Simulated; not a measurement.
# MgORe, BLYP: a self-consistent calculation at fixed positions

Program: an electronic-structure code (development build), plane waves with its own PAW datasets. The system is an isolated atom, molecule or cluster in a periodic box.

## Input

Lengths are in Å, energies in eV and positions fractional. Keys for the starting density, mixing and convergence are left out.

```yaml
crystal:
  lattice:
    - [18.977359, 0.0, 0.0]
    - [0.0, 18.977359, 0.0]
    - [0.0, 0.0, 18.977359]
  atoms:
    - { symbol: Mg, position: [0.5, 0.5, 0.5] }
    - { symbol: O, position: [0.395097898, 0.5, 0.5] }
    - { symbol: Re, position: [0.296306598, 0.5, 0.5] }
kpoints:
  mp_grid: { grid: [1, 1, 1], shift: [0.0, 0.0, 0.0] }
magnetization:
  spin_polarized: false
scf:
  occupations: { method: fermi_dirac }
  lower_state_search: "off"
hamiltonian:
  pseudopotentials: { kind: paw }
  xc: blyp
basis:
  ecutwfc: 420
```

## Result

- Free energy: -13381.3534 eV per cell, -4460.4511 eV per atom (its zero depends on the PAW datasets)
- Energy extrapolated to zero smearing: -13381.0628 eV per cell
- Valence electrons: 31
- k-points at the start of the run: 1
- Spin: not polarised

Electrons near each atom are the smooth valence density's integral over a sphere (radii in Å: Mg 1.40, O 0.95, Re 1.40). The spheres may overlap, only waves up to 11 Å⁻¹ are summed, and the values aren't ionic charges.

| Atom | Electrons |
|---|---|
| Mg 1 | 8.86 |
| O 2 | 5.61 |
| Re 3 | 13.25 |

Long-wave Fourier components of the smooth valence density, as its integral over the cell times exp(-iG·r), in electrons:

| h k l | d, Å | Re | Im |
|---|---|---|---|
| 0 0 1 | 18.977 | -30.5 | 0.00 |
| 0 1 0 | 18.977 | -30.5 | 0.00 |
| 1 0 0 | 18.977 | -18.8 | -17.9 |
| 0 1 1 | 13.419 | 30.1 | 0.00 |
| 0 1 -1 | 13.419 | 30.1 | 0.00 |
| 1 0 1 | 13.419 | 18.5 | 17.5 |
| 1 0 -1 | 13.419 | 18.5 | 17.5 |
| 1 1 0 | 13.419 | 18.5 | 17.5 |
| 1 -1 0 | 13.419 | 18.5 | 17.5 |
| 1 1 1 | 10.957 | -18.3 | -17.2 |
| 1 1 -1 | 10.957 | -18.3 | -17.2 |
| 1 -1 1 | 10.957 | -18.3 | -17.2 |
| 1 -1 -1 | 10.957 | -18.3 | -17.2 |
| 0 0 2 | 9.489 | 29.2 | 0.00 |

This state isn't known to be the ground state.
